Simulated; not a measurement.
# Ba4OSb2, a composed functional: a self-consistent calculation at fixed positions

Program: an electronic-structure code (development build), plane waves with its own PAW datasets. The cell matches entry 8104197 of the Crystallography Open Database, at 0.975 times its volume per atom.

## Input

Lengths are in Å, energies in eV and positions fractional. Keys for the starting density, mixing and convergence are left out.

```yaml
crystal:
  lattice:
    - [0.0, 5.073575, 0.0]
    - [5.073575, 0.0, 0.0]
    - [2.536787, 2.536787, -8.89859]
  atoms:
    - { symbol: Ba, position: [0.32751, 0.32751, 0.34498] }
    - { symbol: Ba, position: [0.67249, 0.67249, 0.65502] }
    - { symbol: O, position: [0.5, 0.5, 0.0] }
    - { symbol: Sb, position: [0.1368, 0.1368, 0.7264] }
    - { symbol: Sb, position: [0.8632, 0.8632, 0.2736] }
    - { symbol: Ba, position: [0.5, 0.0, 0.0] }
    - { symbol: Ba, position: [0.0, 0.5, 0.0] }
kpoints:
  mp_grid: { grid: [3, 3, 1], shift: [0, 0, 0] }
magnetization:
  spin_polarized: false
scf:
  occupations: { method: fermi_dirac }
hamiltonian:
  pseudopotentials: { kind: paw }
  xc:
    exchange: pbe
    correlation: pbe
    exx: { coeff: 0.336, omega: 0.108 }
basis:
  ecutwfc: 420
```

## Result

The hybrid ran on the mesh above. Its free energy and density were then corrected to a 4×4×2 mesh, by adding the change that a PBE run showed between the two meshes.

- Free energy: -37380.9525 eV per cell, -5340.1361 eV per atom (its zero depends on the PAW datasets)
- Valence electrons: 76
- k-points at the start of the run: 4
- Spin: not polarised

Electrons near each atom are the smooth valence density's integral over a sphere (radii in Å: Ba 1.40, O 0.95, Sb 1.40). The spheres may overlap, only waves up to 11 Å⁻¹ are summed, and the values aren't ionic charges.

| Atom | Electrons |
|---|---|
| Ba 1 | 7.34 |
| Ba 2 | 7.34 |
| O 3 | 5.70 |
| Sb 4 | 13.25 |
| Sb 5 | 13.25 |
| Ba 6 | 7.46 |
| Ba 7 | 7.46 |

Long-wave Fourier components of the smooth valence density, as its integral over the cell times exp(-iG·r), in electrons:

| h k l | d, Å | Re | Im |
|---|---|---|---|
| 0 0 1 | 8.899 | 9.34 | 0.00 |
| 0 1 0 | 4.879 | 4.50 | 0.00 |
| 0 1 1 | 4.879 | 4.50 | 0.00 |
| 1 0 0 | 4.879 | 4.50 | 0.00 |
| 1 0 1 | 4.879 | 4.50 | 0.00 |
| 0 0 2 | 4.449 | -9.52 | 0.00 |
| 0 1 -1 | 3.856 | -13.7 | 0.00 |
| 1 0 -1 | 3.856 | -13.7 | 0.00 |
| 0 1 2 | 3.856 | -13.7 | 0.00 |
| 1 0 2 | 3.856 | -13.7 | 0.00 |
| 1 -1 0 | 3.588 | 25.6 | 0.00 |
| 1 1 1 | 3.588 | 25.6 | 0.00 |
| 1 1 0 | 3.327 | -10.7 | 0.00 |
| 1 -1 1 | 3.327 | -10.7 | 0.00 |

This state isn't known to be the ground state.
